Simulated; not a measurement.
# IrLa2In8, PBE: a self-consistent calculation at fixed positions

Program: an electronic-structure code (development build), plane waves with its own PAW datasets. The cell is strained, with displaced atoms. It was generated, and needn't be a real material.

## Input

Lengths are in Å, energies in eV and positions fractional. Keys for the starting density, mixing and convergence are left out.

```yaml
crystal:
  lattice:
    - [4.641499, -0.002947, -0.001668]
    - [-0.002947, 4.672552, -0.007814]
    - [-0.004363, -0.020444, 12.245481]
  atoms:
    - { symbol: Ir, position: [0.025101, 0.992502, 0.493024] }
    - { symbol: La, position: [0.965102, 0.028297, 0.815625] }
    - { symbol: La, position: [0.995615, 0.014387, 0.194042] }
    - { symbol: In, position: [0.458467, 0.977915, 0.003255] }
    - { symbol: In, position: [0.963404, 0.497564, 0.009555] }
    - { symbol: In, position: [0.014587, 0.534321, 0.62473] }
    - { symbol: In, position: [0.496304, 0.966637, 0.614308] }
    - { symbol: In, position: [0.99624, 0.493363, 0.383394] }
    - { symbol: In, position: [0.525086, 0.986665, 0.390084] }
    - { symbol: In, position: [0.532938, 0.513145, 0.779956] }
    - { symbol: In, position: [0.480925, 0.471583, 0.194391] }
kpoints:
  mp_grid: { grid: [4, 4, 2], shift: [0.5, 0.0, 0.0] }
magnetization:
  spin_polarized: false
scf:
  occupations: { method: fermi_dirac }
  lower_state_search: "off"
hamiltonian:
  pseudopotentials: { kind: paw }
  xc: pbe
basis:
  ecutwfc: 420
```

## Result

- Free energy: -69221.9118 eV per cell, -6292.9011 eV per atom (its zero depends on the PAW datasets)
- Energy extrapolated to zero smearing: -69221.8426 eV per cell
- Valence electrons: 143
- k-points at the start of the run: 16
- Spin: not polarised

Electrons near each atom are the smooth valence density's integral over a sphere (radii in Å: Ir 1.40, La 1.40, In 1.40). The spheres may overlap, only waves up to 11 Å⁻¹ are summed, and the values aren't ionic charges.

| Atom | Electrons |
|---|---|
| Ir 1 | 16.11 |
| La 2 | 8.31 |
| La 3 | 8.33 |
| In 4 | 11.49 |
| In 5 | 11.49 |
| In 6 | 11.58 |
| In 7 | 11.62 |
| In 8 | 11.58 |
| In 9 | 11.64 |
| In 10 | 11.55 |
| In 11 | 11.51 |

Long-wave Fourier components of the smooth valence density, as its integral over the cell times exp(-iG·r), in electrons:

| h k l | d, Å | Re | Im |
|---|---|---|---|
| 0 0 1 | 12.245 | -14.4 | -0.71 |
| 0 0 2 | 6.123 | 10.9 | -2.99 |
| 0 1 0 | 4.673 | 7.29 | 3.69 |
| 1 0 0 | 4.641 | 7.40 | 0.79 |
| 0 1 -1 | 4.370 | -9.79 | -2.79 |
| 0 1 1 | 4.361 | -18.6 | -4.95 |
| 1 0 -1 | 4.341 | -10.3 | 3.32 |
| 1 0 1 | 4.339 | -14.9 | 0.35 |
| 0 0 3 | 4.082 | 3.67 | -7.45 |
| 0 1 -2 | 3.720 | 18.5 | -0.90 |
| 0 1 2 | 3.708 | 23.4 | 8.07 |
| 1 0 -2 | 3.700 | 21.4 | -7.11 |
| 1 0 2 | 3.697 | 12.6 | -0.37 |
| 1 -1 0 | 3.295 | -12.7 | -1.52 |

This state isn't known to be the ground state.
